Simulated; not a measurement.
# Mg3Tl3Ce2, PBE: a self-consistent calculation at fixed positions

Program: an electronic-structure code (development build), plane waves with its own PAW datasets. The cell is a crystal's, with a point defect. It was generated, and needn't be a real material.

## Input

Lengths are in Å, energies in eV and positions fractional. Keys for the starting density, mixing and convergence are left out.

```yaml
crystal:
  lattice:
    - [4.076332, 6.838953, -0.18299]
    - [-3.766338, 6.659978, -0.221566]
    - [0.023609, -0.142946, 4.741002]
  atoms:
    - { symbol: Mg, position: [0.741044, 0.261109, 0.518507] }
    - { symbol: Mg, position: [0.242015, 0.980935, 0.480258] }
    - { symbol: Mg, position: [0.021262, 0.775681, 0.528219] }
    - { symbol: Tl, position: [0.016576, 0.022374, 0.005503] }
    - { symbol: Tl, position: [0.666997, 0.679917, 0.485833] }
    - { symbol: Tl, position: [0.357552, 0.369784, 0.465952] }
    - { symbol: Ce, position: [0.561364, 0.012206, 0.925698] }
    - { symbol: Ce, position: [0.016451, 0.421565, 0.054364] }
kpoints:
  mp_grid: { grid: [3, 3, 4], shift: [0.5, 0.0, 0.5] }
magnetization:
  spin_polarized: false
scf:
  occupations: { method: fermi_dirac }
  lower_state_search: "off"
hamiltonian:
  pseudopotentials: { kind: paw }
  xc: pbe
basis:
  ecutwfc: 420
```

## Result

- Free energy: -53254.5484 eV per cell, -6656.8185 eV per atom (its zero depends on the PAW datasets)
- Energy extrapolated to zero smearing: -53254.2223 eV per cell
- Valence electrons: 93
- k-points at the start of the run: 18
- Spin: not polarised

Electrons near each atom are the smooth valence density's integral over a sphere (radii in Å: Mg 1.40, Tl 1.40, Ce 1.40). The spheres may overlap, only waves up to 11 Å⁻¹ are summed, and the values aren't ionic charges.

| Atom | Electrons |
|---|---|
| Mg 1 | 8.87 |
| Mg 2 | 8.91 |
| Mg 3 | 8.89 |
| Tl 4 | 11.44 |
| Tl 5 | 11.40 |
| Tl 6 | 11.38 |
| Ce 7 | 9.28 |
| Ce 8 | 9.29 |

Long-wave Fourier components of the smooth valence density, as its integral over the cell times exp(-iG·r), in electrons:

| h k l | d, Å | Re | Im |
|---|---|---|---|
| 1 0 0 | 6.914 | 8.15 | 1.22 |
| 1 1 0 | 6.735 | -1.32 | -0.59 |
| 0 1 0 | 6.641 | 9.55 | -3.86 |
| 0 0 1 | 4.734 | -20.2 | -1.01 |
| 1 1 -1 | 3.988 | -4.16 | -3.84 |
| 2 1 0 | 3.976 | 18.1 | -1.83 |
| 1 0 -1 | 3.944 | 15.5 | 3.20 |
| 0 1 -1 | 3.930 | 12.1 | -12.5 |
| 1 -1 0 | 3.918 | 6.66 | -9.31 |
| 1 0 1 | 3.869 | 7.56 | -1.69 |
| 1 2 0 | 3.820 | 16.7 | -13.3 |
| 0 1 1 | 3.784 | 7.93 | -1.55 |
| 1 1 1 | 3.768 | -10.4 | -1.76 |
| 2 0 0 | 3.457 | 3.93 | -9.40 |

This state isn't known to be the ground state.
